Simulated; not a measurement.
# Ru4S8, LDA: a self-consistent calculation at fixed positions

Program: an electronic-structure code (development build), plane waves with its own PAW datasets. The cell is a known structure type with other elements put in, then strained and with its atoms displaced. It was generated, and needn't be a real material.

## Input

Lengths are in Å, energies in eV and positions fractional. Keys for the starting density, mixing and convergence are left out.

```yaml
crystal:
  lattice:
    - [5.480101, -0.078746, 0.202953]
    - [-0.078746, 5.421331, 0.211884]
    - [0.202953, 0.211884, 5.977231]
  atoms:
    - { symbol: Ru, position: [0.006044, 0.985883, 0.026861] }
    - { symbol: Ru, position: [0.529368, 0.983276, 0.456908] }
    - { symbol: Ru, position: [0.477901, 0.524984, 0.991284] }
    - { symbol: Ru, position: [0.01435, 0.479755, 0.492745] }
    - { symbol: S, position: [0.376683, 0.427797, 0.358545] }
    - { symbol: S, position: [0.083837, 0.640081, 0.898957] }
    - { symbol: S, position: [0.87867, 0.100229, 0.622846] }
    - { symbol: S, position: [0.649168, 0.898613, 0.114697] }
    - { symbol: S, position: [0.619862, 0.633282, 0.591108] }
    - { symbol: S, position: [0.88355, 0.404152, 0.131611] }
    - { symbol: S, position: [0.099526, 0.886661, 0.395005] }
    - { symbol: S, position: [0.363832, 0.10863, 0.871519] }
kpoints:
  mp_grid: { grid: [4, 4, 3], shift: [0.5, 0.5, 0.0] }
magnetization:
  spin_polarized: false
scf:
  occupations: { method: fermi_dirac }
  lower_state_search: "off"
hamiltonian:
  pseudopotentials: { kind: paw }
  xc: lda
basis:
  ecutwfc: 420
```

## Result

- Free energy: -29992.9027 eV per cell, -2499.4086 eV per atom (its zero depends on the PAW datasets)
- Energy extrapolated to zero smearing: -29992.8733 eV per cell
- Valence electrons: 112
- k-points at the start of the run: 24
- Spin: not polarised

Electrons near each atom are the smooth valence density's integral over a sphere (radii in Å: Ru 1.40, S 1.32). The spheres may overlap, only waves up to 11 Å⁻¹ are summed, and the values aren't ionic charges.

| Atom | Electrons |
|---|---|
| Ru 1 | 16.12 |
| Ru 2 | 15.69 |
| Ru 3 | 15.40 |
| Ru 4 | 15.77 |
| S 5 | 5.77 |
| S 6 | 5.84 |
| S 7 | 5.64 |
| S 8 | 6.01 |
| S 9 | 5.74 |
| S 10 | 5.59 |
| S 11 | 5.67 |
| S 12 | 5.49 |

Long-wave Fourier components of the smooth valence density, as its integral over the cell times exp(-iG·r), in electrons:

| h k l | d, Å | Re | Im |
|---|---|---|---|
| 0 0 1 | 5.952 | 0.07 | -7.09 |
| 1 0 0 | 5.468 | 2.23 | 0.22 |
| 0 1 0 | 5.408 | 0.67 | 5.46 |
| 1 0 1 | 4.181 | 1.14 | -3.26 |
| 0 1 1 | 4.163 | 1.03 | -0.20 |
| 1 -1 0 | 3.910 | 1.65 | 7.62 |
| 1 0 -1 | 3.889 | -0.84 | -3.31 |
| 0 1 -1 | 3.859 | -0.05 | 5.15 |
| 1 1 0 | 3.784 | -0.18 | 1.94 |
| 1 1 1 | 3.354 | 32.8 | 2.48 |
| 1 -1 -1 | 3.272 | 28.8 | -6.67 |
| 1 -1 1 | 3.263 | 32.2 | -3.16 |
| 1 1 -1 | 3.053 | 28.8 | -0.60 |
| 0 0 2 | 2.976 | 38.5 | 3.73 |

This state isn't known to be the ground state.
